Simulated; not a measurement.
# TlTb, a composed functional: a self-consistent calculation at fixed positions

Program: an electronic-structure code (development build), plane waves with its own PAW datasets. The cell is a known structure type with other elements put in, at an estimated volume. It was generated, and needn't be a real material.

## Input

Lengths are in Å, energies in eV and positions fractional. Keys for the starting density, mixing and convergence are left out.

```yaml
crystal:
  lattice:
    - [3.876979, 0.0, 0.0]
    - [0.0, 3.876979, 0.0]
    - [0.0, 0.0, 3.876979]
  atoms:
    - { symbol: Tl, position: [0.5, 0.5, 0.5] }
    - { symbol: Tb, position: [0.0, 0.0, 0.0] }
kpoints:
  mp_grid: { grid: [5, 5, 5], shift: [0.0, 0.0, 0.0] }
magnetization:
  spin_polarized: false
scf:
  occupations: { method: fermi_dirac }
  lower_state_search: standard
hamiltonian:
  pseudopotentials: { kind: paw }
  xc: { exchange: r2scan, correlation: pbe }
basis:
  ecutwfc: 500
```

## Result

- Free energy: -21407.7483 eV per cell, -10703.8741 eV per atom (its zero depends on the PAW datasets)
- Energy extrapolated to zero smearing: -21407.6745 eV per cell
- Valence electrons: 32
- k-points at the start of the run: 63 (the crystal's symmetry wasn't imposed)
- Spin: not polarised

Electrons near each atom are the smooth valence density's integral over a sphere (radii in Å: Tl 1.40, Tb 1.40). The spheres may overlap, only waves up to 11 Å⁻¹ are summed, and the values aren't ionic charges.

| Atom | Electrons |
|---|---|
| Tl 1 | 11.38 |
| Tb 2 | 16.72 |

Long-wave Fourier components of the smooth valence density, as its integral over the cell times exp(-iG·r), in electrons:

| h k l | d, Å | Re | Im |
|---|---|---|---|
| 0 0 1 | 3.877 | 4.84 | 0.00 |
| 0 1 0 | 3.877 | 4.84 | 0.00 |
| 1 0 0 | 3.877 | 4.84 | 0.00 |
| 0 1 1 | 2.741 | 17.0 | 0.00 |
| 0 1 -1 | 2.741 | 17.0 | 0.00 |
| 1 0 1 | 2.741 | 17.0 | 0.00 |
| 1 0 -1 | 2.741 | 17.0 | 0.00 |
| 1 1 0 | 2.741 | 17.0 | 0.00 |
| 1 -1 0 | 2.741 | 17.0 | 0.00 |
| 1 1 1 | 2.238 | 4.37 | 0.00 |
| 1 1 -1 | 2.238 | 4.37 | 0.00 |
| 1 -1 1 | 2.238 | 4.37 | 0.00 |
| 1 -1 -1 | 2.238 | 4.37 | 0.00 |
| 0 0 2 | 1.938 | 11.0 | 0.00 |

This state isn't known to be the ground state.
